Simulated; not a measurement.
# Y2Nb2O8, r2SCAN +U: a self-consistent calculation at fixed positions

Program: an electronic-structure code (development build), plane waves with its own PAW datasets. The cell matches entry 9011435 of the Crystallography Open Database, at 0.962 times its volume per atom.

## Input

Lengths are in Å, energies in eV and positions fractional. Keys for the starting density, mixing and convergence are left out.

```yaml
crystal:
  lattice:
    - [3.77377162, 5.42930698, 0.0]
    - [3.77377162, -5.42930698, 0.0]
    - [3.92651129, 0.0, -3.48367286]
  atoms:
    - { symbol: "Y", position: [0.3763, 0.6237, 0.75] }
    - { symbol: "Y", position: [0.6237, 0.3763, 0.25] }
    - { symbol: Nb, position: [0.8578, 0.1422, 0.75] }
    - { symbol: Nb, position: [0.1422, 0.8578, 0.25] }
    - { symbol: O, position: [0.9935, 0.4299, 0.7855] }
    - { symbol: O, position: [0.5701, 0.0065, 0.7145] }
    - { symbol: O, position: [0.0065, 0.5701, 0.2145] }
    - { symbol: O, position: [0.4299, 0.9935, 0.2855] }
    - { symbol: O, position: [0.2076, 0.2878, 0.3467] }
    - { symbol: O, position: [0.7122, 0.7924, 0.1533] }
    - { symbol: O, position: [0.7924, 0.7122, 0.6533] }
    - { symbol: O, position: [0.2878, 0.2076, 0.8467] }
kpoints:
  mp_grid: { grid: [4, 4, 5], shift: [0.5, 0.5, 0.5] }
magnetization:
  spin_polarized: false
scf:
  occupations: { method: fermi_dirac }
  lower_state_search: "off"
hamiltonian:
  pseudopotentials: { kind: paw }
  xc: r2scan
  hubbard:
    projectors: all-electron-ortho-atomic
    sites: [{ species: Nb, l: d, u: 4.22, j: 0.42 }]
basis:
  ecutwfc: 500
```

## Result

- Free energy: -21408.0314 eV per cell, -1784.0026 eV per atom (its zero depends on the PAW datasets)
- Energy extrapolated to zero smearing: -21408.0314 eV per cell
- Valence electrons: 96
- k-points at the start of the run: 26
- Spin: not polarised

Electrons near each atom are the smooth valence density's integral over a sphere (radii in Å: Y 1.40, Nb 1.40, O 0.95). The spheres may overlap, only waves up to 11 Å⁻¹ are summed, and the values aren't ionic charges.

| Atom | Electrons |
|---|---|
| Y 1 | 8.96 |
| Y 2 | 8.96 |
| Nb 3 | 12.35 |
| Nb 4 | 12.35 |
| O 5 | 5.85 |
| O 6 | 5.85 |
| O 7 | 5.85 |
| O 8 | 5.85 |
| O 9 | 5.87 |
| O 10 | 5.87 |
| O 11 | 5.87 |
| O 12 | 5.87 |

Eigenvalues of the Hubbard occupation matrices (for one spin):

- Nb 3 4d: 0.24 0.27 0.29 0.33 0.35
- Nb 4 4d: 0.24 0.27 0.29 0.33 0.35

Long-wave Fourier components of the smooth valence density, as its integral over the cell times exp(-iG·r), in electrons:

| h k l | d, Å | Re | Im |
|---|---|---|---|
| 1 -1 0 | 5.429 | -5.05 | 0.00 |
| 1 0 1 | 4.714 | -7.26 | 0.00 |
| 0 1 1 | 4.714 | 7.26 | 0.00 |
| 0 1 0 | 4.548 | 2.11 | 0.00 |
| 1 0 0 | 4.548 | 2.11 | 0.00 |
| 0 2 1 | 3.097 | 24.7 | 0.00 |
| 2 0 1 | 3.097 | -24.7 | 0.00 |
| 1 -2 -1 | 2.977 | 5.07 | 0.00 |
| 2 -1 1 | 2.977 | -5.07 | 0.00 |
| 1 -2 0 | 2.934 | -6.61 | 0.00 |
| 2 -1 0 | 2.934 | -6.61 | 0.00 |
| 1 -1 1 | 2.932 | -22.5 | 0.00 |
| 1 -1 -1 | 2.932 | 22.5 | 0.00 |
| 2 -2 0 | 2.715 | 0.85 | 0.00 |

This state isn't known to be the ground state.
